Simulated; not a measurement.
# Lu2I2O2, PBE: a self-consistent calculation at fixed positions

Program: an electronic-structure code (development build), plane waves with its own PAW datasets. The cell matches entry 2216822 of the Crystallography Open Database, at 1.046 times its volume per atom.

## Input

Lengths are in Å, energies in eV and positions fractional. Keys for the starting density, mixing and convergence are left out.

```yaml
crystal:
  lattice:
    - [3.916556, 0.0, 0.0]
    - [0.0, 3.916556, 0.0]
    - [0.0, 0.0, 9.327259]
  atoms:
    - { symbol: Lu, position: [0.75, 0.75, 0.38386] }
    - { symbol: Lu, position: [0.25, 0.25, 0.61614] }
    - { symbol: I, position: [0.25, 0.25, 0.17918] }
    - { symbol: I, position: [0.75, 0.75, 0.82082] }
    - { symbol: O, position: [0.75, 0.25, 0.5] }
    - { symbol: O, position: [0.25, 0.75, 0.5] }
kpoints:
  mp_grid: { grid: [5, 5, 2], shift: [0.0, 0.0, 0.0] }
magnetization:
  spin_polarized: false
scf:
  occupations: { method: fermi_dirac }
  lower_state_search: "off"
hamiltonian:
  pseudopotentials: { kind: paw }
  xc: pbe
basis:
  ecutwfc: 420
```

## Result

- Free energy: -45636.2371 eV per cell, -7606.0395 eV per atom (its zero depends on the PAW datasets)
- Energy extrapolated to zero smearing: -45636.2371 eV per cell
- Valence electrons: 96
- k-points at the start of the run: 12
- Spin: not polarised

Electrons near each atom are the smooth valence density's integral over a sphere (radii in Å: Lu 1.40, I 1.40, O 0.95). The spheres may overlap, only waves up to 11 Å⁻¹ are summed, and the values aren't ionic charges.

| Atom | Electrons |
|---|---|
| Lu 1 | 22.93 |
| Lu 2 | 22.93 |
| I 3 | 15.13 |
| I 4 | 15.13 |
| O 5 | 5.75 |
| O 6 | 5.75 |

Long-wave Fourier components of the smooth valence density, as its integral over the cell times exp(-iG·r), in electrons:

| h k l | d, Å | Re | Im |
|---|---|---|---|
| 0 0 1 | 9.327 | -33.3 | 0.00 |
| 0 0 2 | 4.664 | -1.34 | 0.00 |
| 0 1 1 | 3.611 | 3.94 | 0.00 |
| 0 1 -1 | 3.611 | -3.94 | 0.00 |
| 1 0 1 | 3.611 | 3.94 | 0.00 |
| 1 0 -1 | 3.611 | -3.94 | 0.00 |
| 0 0 3 | 3.109 | -9.20 | 0.00 |
| 0 1 2 | 2.999 | -49.9 | 0.00 |
| 0 1 -2 | 2.999 | 49.9 | 0.00 |
| 1 0 2 | 2.999 | -49.9 | 0.00 |
| 1 0 -2 | 2.999 | 49.9 | 0.00 |
| 1 1 0 | 2.769 | -42.8 | 0.00 |
| 1 -1 0 | 2.769 | 42.8 | 0.00 |
| 1 1 1 | 2.655 | 7.64 | 0.00 |

This state isn't known to be the ground state.
